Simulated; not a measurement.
# Li4Te2B6, a composed functional: a self-consistent calculation at fixed positions

Program: an electronic-structure code (development build), plane waves with its own PAW datasets. The cell is a known structure type with other elements put in, then strained and with its atoms displaced. It was generated, and needn't be a real material.

## Input

Lengths are in Å, energies in eV and positions fractional. Keys for the starting density, mixing and convergence are left out.

```yaml
crystal:
  lattice:
    - [4.885839, 0.011806, 0.010859]
    - [2.431767, -4.636429, 0.091361]
    - [1.240429, 0.248582, -13.49392]
  atoms:
    - { symbol: Li, position: [0.966405, 0.692686, 0.063246] }
    - { symbol: Li, position: [0.361538, 0.67238, 0.937427] }
    - { symbol: Li, position: [0.047217, 0.325987, 0.932384] }
    - { symbol: Li, position: [0.646677, 0.313512, 0.062738] }
    - { symbol: Te, position: [0.266464, 0.012393, 0.158502] }
    - { symbol: Te, position: [0.750643, 0.006246, 0.841877] }
    - { symbol: B, position: [0.322492, 0.701326, 0.077507] }
    - { symbol: B, position: [0.962093, 0.694365, 0.917743] }
    - { symbol: B, position: [0.663854, 0.325195, 0.922048] }
    - { symbol: B, position: [0.036597, 0.297651, 0.085311] }
    - { symbol: B, position: [0.638132, 0.999306, 0.133856] }
    - { symbol: B, position: [0.357828, 0.983557, 0.860928] }
kpoints:
  mp_grid: { grid: [4, 4, 2], shift: [0.5, 0.0, 0.0] }
magnetization:
  spin_polarized: false
scf:
  occupations: { method: methfessel_paxton, width: 0.01 }
  lower_state_search: "off"
hamiltonian:
  pseudopotentials: { kind: paw }
  xc: { exchange: rpbe, correlation: vwn5 }
basis:
  ecutwfc: 420
```

## Result

- Free energy: -15865.8146 eV per cell, -1322.1512 eV per atom (its zero depends on the PAW datasets)
- Energy extrapolated to zero smearing: -15865.8146 eV per cell
- Valence electrons: 62
- k-points at the start of the run: 16
- Spin: not polarised

Electrons near each atom are the smooth valence density's integral over a sphere (radii in Å: Li 1.40, Te 1.40, B 1.15). The spheres may overlap, only waves up to 11 Å⁻¹ are summed, and the values aren't ionic charges.

| Atom | Electrons |
|---|---|
| Li 1 | 4.19 |
| Li 2 | 4.28 |
| Li 3 | 4.08 |
| Li 4 | 4.05 |
| Te 5 | 15.31 |
| Te 6 | 15.04 |
| B 7 | 3.01 |
| B 8 | 3.06 |
| B 9 | 3.06 |
| B 10 | 3.19 |
| B 11 | 3.12 |
| B 12 | 2.76 |

Long-wave Fourier components of the smooth valence density, as its integral over the cell times exp(-iG·r), in electrons:

| h k l | d, Å | Re | Im |
|---|---|---|---|
| 0 0 1 | 13.490 | 41.5 | 0.07 |
| 0 0 2 | 6.745 | 0.82 | 0.03 |
| 0 1 0 | 4.640 | 21.8 | -1.05 |
| 0 0 3 | 4.497 | -23.9 | -0.06 |
| 0 1 -1 | 4.438 | 10.2 | -0.07 |
| 0 1 1 | 4.339 | 8.76 | -0.80 |
| 1 0 0 | 4.312 | 0.00 | -0.11 |
| 1 1 0 | 4.307 | -0.42 | 0.20 |
| 1 0 1 | 4.227 | -16.6 | 0.89 |
| 1 1 1 | 4.179 | -16.2 | 2.43 |
| 1 1 -1 | 4.031 | 17.6 | -1.88 |
| 1 0 -1 | 3.998 | 18.0 | -0.98 |
| 0 1 -2 | 3.890 | -13.1 | 1.42 |
| 1 0 2 | 3.803 | -14.9 | 0.96 |

This state isn't known to be the ground state.
